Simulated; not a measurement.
# Bi2Nd3IO4Sb4Cu2, PBE: a self-consistent calculation at fixed positions

Program: an electronic-structure code (development build), plane waves with its own PAW datasets. The cell is a stack of two films. It was generated, and needn't be a real material.

## Input

Lengths are in Å, energies in eV and positions fractional. Keys for the starting density, mixing and convergence are left out.

```yaml
crystal:
  lattice:
    - [9.821713, -0.04191, 0.02385]
    - [-0.021061, 4.805216, -0.116829]
    - [0.01778, -0.173306, 7.333594]
  atoms:
    - { symbol: Bi, position: [0.452721, 0.780016, 0.107706] }
    - { symbol: Bi, position: [0.955438, 0.786146, 0.103744] }
    - { symbol: Nd, position: [0.698425, 0.260353, 0.118984] }
    - { symbol: I, position: [0.209202, 0.301668, 0.117994] }
    - { symbol: O, position: [0.541016, 0.545588, 0.291244] }
    - { symbol: O, position: [0.537774, 0.016504, 0.330268] }
    - { symbol: O, position: [0.852755, 0.517312, 0.338246] }
    - { symbol: O, position: [0.815864, 0.061667, 0.30034] }
    - { symbol: Nd, position: [0.079292, 0.062615, 0.539651] }
    - { symbol: Nd, position: [0.595167, 0.62793, 0.809961] }
    - { symbol: Sb, position: [0.477952, 0.109744, 0.55501] }
    - { symbol: Sb, position: [0.177465, 0.582697, 0.837932] }
    - { symbol: Sb, position: [0.298293, 0.574884, 0.570924] }
    - { symbol: Sb, position: [0.313856, 0.109521, 0.838851] }
    - { symbol: Cu, position: [0.81978, 0.590702, 0.572923] }
    - { symbol: Cu, position: [0.830857, 0.104507, 0.814247] }
kpoints:
  mp_grid: { grid: [2, 4, 3], shift: [0.5, 0.0, 0.0] }
magnetization:
  spin_polarized: false
scf:
  occupations: { method: fermi_dirac }
  lower_state_search: "off"
hamiltonian:
  pseudopotentials: { kind: paw }
  xc: pbe
basis:
  ecutwfc: 420
```

## Result

- Free energy: -95737.8889 eV per cell, -5983.6181 eV per atom (its zero depends on the PAW datasets)
- Energy extrapolated to zero smearing: -95736.9944 eV per cell
- Valence electrons: 211
- k-points at the start of the run: 12
- Spin: not polarised

Electrons near each atom are the smooth valence density's integral over a sphere (radii in Å: Bi 1.40, Nd 1.40, I 1.40, O 0.95, Sb 1.40, Cu 1.40). The spheres may overlap, only waves up to 11 Å⁻¹ are summed, and the values aren't ionic charges.

| Atom | Electrons |
|---|---|
| Bi 1 | 13.26 |
| Bi 2 | 12.74 |
| Nd 3 | 11.82 |
| I 4 | 15.40 |
| O 5 | 5.62 |
| O 6 | 5.83 |
| O 7 | 5.57 |
| O 8 | 5.56 |
| Nd 9 | 11.51 |
| Nd 10 | 11.74 |
| Sb 11 | 13.67 |
| Sb 12 | 13.75 |
| Sb 13 | 13.53 |
| Sb 14 | 13.62 |
| Cu 15 | 18.72 |
| Cu 16 | 18.29 |

Long-wave Fourier components of the smooth valence density, as its integral over the cell times exp(-iG·r), in electrons:

| h k l | d, Å | Re | Im |
|---|---|---|---|
| 1 0 0 | 9.821 | -5.49 | 2.34 |
| 0 0 1 | 7.327 | 4.94 | 16.2 |
| 1 0 1 | 5.886 | 9.97 | -3.21 |
| 1 0 -1 | 5.860 | -7.21 | -12.9 |
| 2 0 0 | 4.911 | -21.3 | 22.6 |
| 0 1 0 | 4.801 | -1.73 | -2.66 |
| 1 -1 0 | 4.328 | 2.29 | 4.57 |
| 1 1 0 | 4.299 | -5.75 | 3.46 |
| 0 1 -1 | 4.107 | 7.96 | -4.50 |
| 2 0 1 | 4.088 | -17.1 | -35.0 |
| 2 0 -1 | 4.071 | 1.60 | 10.8 |
| 0 1 1 | 3.930 | 7.23 | -3.65 |
| 1 -1 1 | 3.802 | -1.17 | 20.7 |
| 1 1 -1 | 3.776 | 11.5 | 2.84 |

This state isn't known to be the ground state.
